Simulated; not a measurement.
# BeK4P2, PBE0: a self-consistent calculation at fixed positions

Program: an electronic-structure code (development build), plane waves with its own PAW datasets. The cell is a known structure type with other elements put in, then strained and with its atoms displaced. It was generated, and needn't be a real material.

## Input

Lengths are in Å, energies in eV and positions fractional. Keys for the starting density, mixing and convergence are left out.

```yaml
crystal:
  lattice:
    - [2.797579, 4.842882, 0.0138]
    - [-2.777121, 4.83107, 0.006533]
    - [0.004181, -3.206875, 8.497399]
  atoms:
    - { symbol: Be, position: [0.026888, 0.004036, 0.024735] }
    - { symbol: K, position: [0.327148, 0.399567, 0.122178] }
    - { symbol: K, position: [0.628219, 0.5777, 0.823741] }
    - { symbol: P, position: [0.091781, 0.096431, 0.238147] }
    - { symbol: P, position: [0.857618, 0.935606, 0.792263] }
    - { symbol: K, position: [0.174366, 0.252967, 0.619521] }
    - { symbol: K, position: [0.82218, 0.787867, 0.39134] }
kpoints:
  mp_grid: { grid: [3, 3, 1], shift: [0, 0, 0] }
magnetization:
  spin_polarized: false
scf:
  occupations: { method: fermi_dirac, width: 0.1087 }
hamiltonian:
  pseudopotentials: { kind: paw }
  xc: pbe0
basis:
  ecutwfc: 420
```

## Result

The hybrid ran on the mesh above. Its free energy and density were then corrected to a 4×4×2 mesh, by adding the change that a PBE run showed between the two meshes.

- Free energy: -7763.3665 eV per cell, -1109.0524 eV per atom (its zero depends on the PAW datasets)
- Valence electrons: 48
- k-points at the start of the run: 5
- Spin: not polarised

Electrons near each atom are the smooth valence density's integral over a sphere (radii in Å: Be 1.31, K 1.40, P 1.39). The spheres may overlap, only waves up to 11 Å⁻¹ are summed, and the values aren't ionic charges.

| Atom | Electrons |
|---|---|
| Be 1 | 2.35 |
| K 2 | 7.85 |
| K 3 | 7.88 |
| P 4 | 4.59 |
| P 5 | 4.46 |
| K 6 | 7.84 |
| K 7 | 7.83 |

Long-wave Fourier components of the smooth valence density, as its integral over the cell times exp(-iG·r), in electrons:

| h k l | d, Å | Re | Im |
|---|---|---|---|
| 0 0 1 | 8.504 | 0.58 | 1.62 |
| 1 0 0 | 4.758 | 4.82 | -0.39 |
| 1 1 -1 | 4.749 | 1.79 | 0.33 |
| 0 1 0 | 4.737 | -2.33 | -1.69 |
| 1 1 0 | 4.529 | -6.87 | 1.43 |
| 1 0 -1 | 4.518 | -1.77 | 0.68 |
| 0 1 -1 | 4.510 | -5.21 | 1.11 |
| 0 0 2 | 4.252 | -7.26 | -0.53 |
| 1 0 1 | 3.863 | -10.9 | -4.25 |
| 1 1 -2 | 3.846 | -5.71 | 1.43 |
| 0 1 1 | 3.846 | -5.22 | -3.65 |
| 1 1 1 | 3.518 | 16.5 | 1.79 |
| 0 1 -2 | 3.505 | 17.2 | -3.06 |
| 1 0 -2 | 3.503 | 20.0 | -1.91 |

This state isn't known to be the ground state.
